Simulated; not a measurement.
# GdBiPd, PBE: a self-consistent calculation at fixed positions

Program: an electronic-structure code (development build), plane waves with its own PAW datasets. The cell is a known structure type with other elements put in, at an estimated volume. It was generated, and needn't be a real material.

## Input

Lengths are in Å, energies in eV and positions fractional. Keys for the starting density, mixing and convergence are left out.

```yaml
crystal:
  lattice:
    - [0.0, 3.364603, 3.364603]
    - [3.364603, 0.0, 3.364603]
    - [3.364603, 3.364603, 0.0]
  atoms:
    - { symbol: Gd, position: [0.5, 0.5, 0.5] }
    - { symbol: Bi, position: [0.0, 0.0, 0.0] }
    - { symbol: Pd, position: [0.25, 0.25, 0.25] }
kpoints:
  mp_grid: { grid: [5, 5, 5], shift: [0.0, 0.0, 0.0] }
magnetization:
  spin_polarized: false
scf:
  occupations: { method: gaussian, width: 0.1088 }
  lower_state_search: "off"
hamiltonian:
  pseudopotentials: { kind: paw }
  xc: pbe
basis:
  ecutwfc: 420
```

## Result

- Free energy: -28696.7611 eV per cell, -9565.5870 eV per atom (its zero depends on the PAW datasets)
- Energy extrapolated to zero smearing: -28696.6792 eV per cell
- Valence electrons: 51
- k-points at the start of the run: 10
- Spin: not polarised

Electrons near each atom are the smooth valence density's integral over a sphere (radii in Å: Gd 1.40, Bi 1.40, Pd 1.40). The spheres may overlap, only waves up to 11 Å⁻¹ are summed, and the values aren't ionic charges.

| Atom | Electrons |
|---|---|
| Gd 1 | 15.87 |
| Bi 2 | 12.96 |
| Pd 3 | 17.39 |

Long-wave Fourier components of the smooth valence density, as its integral over the cell times exp(-iG·r), in electrons:

| h k l | d, Å | Re | Im |
|---|---|---|---|
| 0 0 1 | 3.885 | -2.65 | -13.8 |
| 0 1 0 | 3.885 | -2.65 | -13.8 |
| 1 0 0 | 3.885 | -2.65 | -13.8 |
| 1 1 1 | 3.885 | -2.65 | 13.8 |
| 0 1 1 | 3.365 | 7.69 | 0.00 |
| 1 0 1 | 3.365 | 7.69 | 0.00 |
| 1 1 0 | 3.365 | 7.69 | 0.00 |
| 0 1 -1 | 2.379 | 23.5 | 0.00 |
| 1 0 -1 | 2.379 | 23.5 | 0.00 |
| 1 1 2 | 2.379 | 23.5 | 0.00 |
| 1 2 1 | 2.379 | 23.5 | 0.00 |
| 1 -1 0 | 2.379 | 23.5 | 0.00 |
| 2 1 1 | 2.379 | 23.5 | 0.00 |
| 1 2 2 | 2.029 | -2.32 | -7.48 |

A later search on this cell and these settings reached a state 13 meV per atom lower, so the state above isn't the ground state.
